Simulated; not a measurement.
# B4Os6Lu2, r2SCAN: a self-consistent calculation at fixed positions

Program: an electronic-structure code (development build), plane waves with its own PAW datasets. The cell is strained, with displaced atoms. It was generated, and needn't be a real material.

## Input

Lengths are in Å, energies in eV and positions fractional. Keys for the starting density, mixing and convergence are left out.

```yaml
crystal:
  lattice:
    - [5.593202, 0.023065, -0.033734]
    - [-2.795574, 4.691792, 3.116554]
    - [-0.037896, -0.056146, 6.285941]
  atoms:
    - { symbol: B, position: [0.320101, 0.639064, 0.183867] }
    - { symbol: B, position: [0.315923, 0.642385, 0.663698] }
    - { symbol: B, position: [0.647078, 0.355083, 0.327454] }
    - { symbol: B, position: [0.691866, 0.332774, 0.843756] }
    - { symbol: Os, position: [0.492812, 0.99969, 0.263165] }
    - { symbol: Os, position: [0.519479, 0.008388, 0.754269] }
    - { symbol: Os, position: [0.492401, 0.515302, 0.997337] }
    - { symbol: Os, position: [0.522067, 0.517346, 0.512543] }
    - { symbol: Os, position: [0.97672, 0.476591, 0.008628] }
    - { symbol: Os, position: [0.995861, 0.483038, 0.525187] }
    - { symbol: Lu, position: [0.004725, 0.997731, 0.00743] }
    - { symbol: Lu, position: [0.012911, 0.99805, 0.503782] }
kpoints:
  mp_grid: { grid: [4, 4, 4], shift: [0.5, 0.0, 0.0] }
magnetization:
  spin_polarized: false
scf:
  occupations: { method: fermi_dirac }
  lower_state_search: "off"
hamiltonian:
  pseudopotentials: { kind: paw }
  xc: r2scan
basis:
  ecutwfc: 500
```

## Result

- Free energy: -98502.6178 eV per cell, -8208.5515 eV per atom (its zero depends on the PAW datasets)
- Energy extrapolated to zero smearing: -98502.5040 eV per cell
- Valence electrons: 158
- k-points at the start of the run: 32
- Spin: not polarised

Electrons near each atom are the smooth valence density's integral over a sphere (radii in Å: B 1.15, Os 1.40, Lu 1.40). The spheres may overlap, only waves up to 11 Å⁻¹ are summed, and the values aren't ionic charges.

| Atom | Electrons |
|---|---|
| B 1 | 3.03 |
| B 2 | 3.31 |
| B 3 | 3.10 |
| B 4 | 3.37 |
| Os 5 | 15.08 |
| Os 6 | 15.04 |
| Os 7 | 15.17 |
| Os 8 | 15.19 |
| Os 9 | 15.17 |
| Os 10 | 15.24 |
| Lu 11 | 22.86 |
| Lu 12 | 22.87 |

Long-wave Fourier components of the smooth valence density, as its integral over the cell times exp(-iG·r), in electrons:

| h k l | d, Å | Re | Im |
|---|---|---|---|
| 0 0 1 | 5.279 | -0.64 | 1.92 |
| 0 1 1 | 5.192 | 0.13 | -3.85 |
| 1 0 0 | 4.832 | 12.9 | 1.79 |
| 1 -1 0 | 4.797 | 12.8 | 0.03 |
| 0 1 0 | 4.731 | 12.0 | -0.94 |
| 1 -1 -1 | 4.203 | 1.90 | 3.24 |
| 1 0 1 | 4.153 | -1.45 | 1.11 |
| 1 0 -1 | 3.171 | 2.51 | 0.61 |
| 0 1 2 | 3.142 | -15.3 | 5.29 |
| 1 -1 1 | 3.130 | -1.29 | 0.73 |
| 1 -2 -1 | 3.114 | 0.62 | -0.31 |
| 1 1 1 | 3.112 | -0.63 | 0.59 |
| 0 1 -1 | 2.839 | -1.05 | 1.16 |
| 0 2 1 | 2.799 | 0.42 | 2.09 |

This state isn't known to be the ground state.
